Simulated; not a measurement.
# K4Se3As, r2SCAN: a self-consistent calculation at fixed positions

Program: an electronic-structure code (development build), plane waves with its own PAW datasets. The cell is a crystal's, with a point defect. It was generated, and needn't be a real material.

## Input

Lengths are in Å, energies in eV and positions fractional. Keys for the starting density, mixing and convergence are left out.

```yaml
crystal:
  lattice:
    - [-3.366749, 3.357054, 6.702946]
    - [3.349463, -3.328043, 6.679798]
    - [3.361032, 3.345474, 0.002932]
  atoms:
    - { symbol: K, position: [0.969777, 0.009833, 0.966527] }
    - { symbol: K, position: [0.00143, 0.487701, 0.525697] }
    - { symbol: K, position: [0.547659, 0.98253, 0.52881] }
    - { symbol: K, position: [0.541378, 0.496387, 0.970098] }
    - { symbol: Se, position: [0.277174, 0.263951, 0.047865] }
    - { symbol: Se, position: [0.275319, 0.690068, 0.541928] }
    - { symbol: As, position: [0.739797, 0.252437, 0.476141] }
    - { symbol: Se, position: [0.782367, 0.742709, 0.038398] }
kpoints:
  mp_grid: { grid: [3, 3, 4], shift: [0.5, 0.0, 0.5] }
magnetization:
  spin_polarized: false
scf:
  occupations: { method: fermi_dirac }
  lower_state_search: "off"
hamiltonian:
  pseudopotentials: { kind: paw }
  xc: r2scan
basis:
  ecutwfc: 500
```

## Result

- Free energy: -27470.9251 eV per cell, -3433.8656 eV per atom (its zero depends on the PAW datasets)
- Energy extrapolated to zero smearing: -27470.6067 eV per cell
- Valence electrons: 99
- k-points at the start of the run: 18
- Spin: not polarised

Electrons near each atom are the smooth valence density's integral over a sphere (radii in Å: K 1.40, Se 1.40, As 1.40). The spheres may overlap, only waves up to 11 Å⁻¹ are summed, and the values aren't ionic charges.

| Atom | Electrons |
|---|---|
| K 1 | 7.84 |
| K 2 | 7.85 |
| K 3 | 7.84 |
| K 4 | 7.88 |
| Se 5 | 14.75 |
| Se 6 | 14.75 |
| As 7 | 13.72 |
| Se 8 | 14.87 |

Long-wave Fourier components of the smooth valence density, as its integral over the cell times exp(-iG·r), in electrons:

| h k l | d, Å | Re | Im |
|---|---|---|---|
| 1 0 0 | 7.752 | -2.36 | 4.85 |
| 0 1 0 | 7.716 | -7.89 | -0.28 |
| 1 1 0 | 6.691 | -0.98 | 10.1 |
| 0 0 1 | 4.742 | 0.66 | -0.67 |
| 1 -1 0 | 4.738 | 2.65 | 4.52 |
| 1 0 -1 | 4.051 | -0.55 | 2.06 |
| 0 1 1 | 4.048 | -2.43 | -0.74 |
| 2 1 0 | 4.044 | -0.11 | 0.24 |
| 1 0 1 | 4.040 | 6.38 | 1.39 |
| 0 1 -1 | 4.032 | 8.60 | 0.22 |
| 1 2 0 | 4.028 | -3.79 | 1.24 |
| 2 0 0 | 3.876 | -24.7 | 7.31 |
| 1 1 1 | 3.871 | -22.5 | 8.79 |
| 1 1 -1 | 3.867 | -24.0 | -7.89 |

This state isn't known to be the ground state.
